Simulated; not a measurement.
# Tl3Pd3Gd3, r2SCAN: a self-consistent calculation at fixed positions

Program: an electronic-structure code (development build), plane waves with its own PAW datasets. The cell is a slab in vacuum. It was generated, and needn't be a real material.

## Input

Lengths are in Å, energies in eV and positions fractional. Keys for the starting density, mixing and convergence are left out.

```yaml
crystal:
  lattice:
    - [7.734887, 0.0, 0.0]
    - [-0.002585, 3.755712, 0.0]
    - [0.0, 0.0, 21.87657364]
  atoms:
    - { symbol: Tl, position: [0.939926, 0.022778, 0.45106687] }
    - { symbol: Tl, position: [0.447888, 0.070589, 0.61145652] }
    - { symbol: Tl, position: [0.318137, 0.997767, 0.40180275] }
    - { symbol: Pd, position: [0.033348, 0.550544, 0.38940014] }
    - { symbol: Pd, position: [0.584222, 0.928762, 0.49925642] }
    - { symbol: Pd, position: [0.030475, 0.962651, 0.58767036] }
    - { symbol: Gd, position: [0.760478, 0.448714, 0.58029259] }
    - { symbol: Gd, position: [0.225548, 0.542067, 0.52609809] }
    - { symbol: Gd, position: [0.673726, 0.5283, 0.38854348] }
kpoints:
  mp_grid: { grid: [3, 5, 1], shift: [0.0, 0.5, 0.0] }
magnetization:
  spin_polarized: false
scf:
  occupations: { method: fermi_dirac, width: 0.0166 }
hamiltonian:
  pseudopotentials: { kind: paw }
  xc: r2scan
efield:
  axis: 3
  dipole_correction: true
basis:
  ecutwfc: 500
```

## Result

- Free energy: -83347.9524 eV per cell, -9260.8836 eV per atom (its zero depends on the PAW datasets)
- Energy extrapolated to zero smearing: -83347.9504 eV per cell
- Valence electrons: 147
- k-points at the start of the run: 8
- Spin: not polarised

Electrons near each atom are the smooth valence density's integral over a sphere (radii in Å: Tl 1.40, Pd 1.40, Gd 1.40). The spheres may overlap, only waves up to 11 Å⁻¹ are summed, and the values aren't ionic charges.

| Atom | Electrons |
|---|---|
| Tl 1 | 11.71 |
| Tl 2 | 11.40 |
| Tl 3 | 11.36 |
| Pd 4 | 17.59 |
| Pd 5 | 17.36 |
| Pd 6 | 17.39 |
| Gd 7 | 15.94 |
| Gd 8 | 15.96 |
| Gd 9 | 15.90 |

Long-wave Fourier components of the smooth valence density, as the integral over the cell of the density times exp(-iG·r), in electrons:

| h k l | d, Å | Re | Im |
|---|---|---|---|
| 0 0 1 | 21.877 | -126 | -5.15 |
| 0 0 2 | 10.938 | 72.8 | 5.23 |
| 1 0 0 | 7.735 | 9.55 | 6.13 |
| 1 0 1 | 7.293 | -6.67 | -8.66 |
| 1 0 -1 | 7.293 | -8.84 | -1.23 |
| 0 0 3 | 7.292 | -12.2 | 1.24 |
| 1 0 2 | 6.315 | 1.37 | 6.45 |
| 1 0 -2 | 6.315 | 3.96 | -2.73 |
| 0 0 4 | 5.469 | -31.4 | -11.2 |
| 1 0 3 | 5.306 | 5.43 | -0.01 |
| 1 0 -3 | 5.306 | 4.13 | 3.94 |
| 1 0 4 | 4.466 | -13.1 | -7.30 |
| 1 0 -4 | 4.466 | -12.5 | -3.01 |
| 0 0 5 | 4.375 | 45.1 | 19.2 |

This state isn't known to be the ground state. Spin polarisation was switched off, and a magnetic state may lie much lower.
